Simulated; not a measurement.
# Li4Zn2Sn2Se8, PBE: a self-consistent calculation at fixed positions

Program: an electronic-structure code (development build), plane waves with its own PAW datasets. The cell is a crystal's, with a point defect. It was generated, and needn't be a real material. It carries a charge of +2 e.

## Input

Lengths are in Å, energies in eV and positions fractional. Keys for the starting density, mixing and convergence are left out.

```yaml
crystal:
  lattice:
    - [6.796988, -0.060182, 0.012751]
    - [-0.063293, 6.78619, -0.028191]
    - [0.008494, -0.03331, 8.199247]
  atoms:
    - { symbol: Li, position: [0.364512, 0.164858, 0.355292] }
    - { symbol: Li, position: [0.894949, 0.841024, 0.861053] }
    - { symbol: Li, position: [0.378867, 0.677544, 0.08131] }
    - { symbol: Li, position: [0.854427, 0.33784, 0.589585] }
    - { symbol: Zn, position: [0.364088, 0.676787, 0.614135] }
    - { symbol: Zn, position: [0.868321, 0.332402, 0.112225] }
    - { symbol: Sn, position: [0.871298, 0.82996, 0.361624] }
    - { symbol: Se, position: [0.355675, 0.175442, 0.84759] }
    - { symbol: Sn, position: [0.477285, 0.813219, 0.364809] }
    - { symbol: Se, position: [0.992746, 0.180379, 0.860258] }
    - { symbol: Se, position: [0.485817, 0.333767, 0.619607] }
    - { symbol: Se, position: [0.979936, 0.658451, 0.11239] }
    - { symbol: Se, position: [0.495657, 0.837272, 0.851261] }
    - { symbol: Se, position: [0.979785, 0.157515, 0.354667] }
    - { symbol: Se, position: [0.987661, 0.683441, 0.607211] }
    - { symbol: Se, position: [0.493734, 0.334607, 0.098987] }
kpoints:
  mp_grid: { grid: [3, 3, 3], shift: [0.5, 0.5, 0.5] }
magnetization:
  spin_polarized: false
scf:
  occupations: { method: fermi_dirac, width: 0.0509 }
hamiltonian:
  pseudopotentials: { kind: paw }
  xc: pbe
total_charge: 2
basis:
  ecutwfc: 420
```

## Result

- Free energy: -63275.8300 eV per cell, -3954.7394 eV per atom (its zero depends on the PAW datasets)
- Energy extrapolated to zero smearing: -63275.7947 eV per cell
- Valence electrons: 190
- k-points at the start of the run: 14
- Spin: not polarised

Electrons near each atom are the smooth valence density's integral over a sphere (radii in Å: Li 1.40, Zn 1.40, Sn 1.40, Se 1.40). The spheres may overlap, only waves up to 11 Å⁻¹ are summed, and the values aren't ionic charges.

| Atom | Electrons |
|---|---|
| Li 1 | 2.73 |
| Li 2 | 2.87 |
| Li 3 | 2.89 |
| Li 4 | 2.80 |
| Zn 5 | 11.40 |
| Zn 6 | 11.32 |
| Sn 7 | 12.55 |
| Se 8 | 14.91 |
| Sn 9 | 12.24 |
| Se 10 | 14.93 |
| Se 11 | 15.01 |
| Se 12 | 15.08 |
| Se 13 | 14.94 |
| Se 14 | 15.17 |
| Se 15 | 15.09 |
| Se 16 | 14.90 |

Long-wave Fourier components of the smooth valence density, as the integral over the cell of the density times exp(-iG·r), in electrons:

| h k l | d, Å | Re | Im |
|---|---|---|---|
| 0 0 1 | 8.199 | 2.48 | 5.98 |
| 1 0 0 | 6.796 | 2.42 | -1.34 |
| 0 1 0 | 6.785 | 0.26 | -3.13 |
| 0 1 -1 | 5.248 | -5.71 | -26.7 |
| 1 0 1 | 5.239 | 19.8 | -21.8 |
| 1 0 -1 | 5.225 | -23.6 | 22.6 |
| 0 1 1 | 5.207 | 2.44 | -21.1 |
| 1 -1 0 | 4.846 | 5.16 | -5.67 |
| 1 1 0 | 4.759 | -0.32 | 2.32 |
| 1 -1 1 | 4.186 | -5.60 | -6.61 |
| 1 -1 -1 | 4.157 | -8.64 | -7.35 |
| 1 1 -1 | 4.122 | -12.6 | -3.81 |
| 1 1 1 | 4.109 | -10.6 | -15.9 |
| 0 0 2 | 4.099 | -2.65 | 0.05 |

This state isn't known to be the ground state.
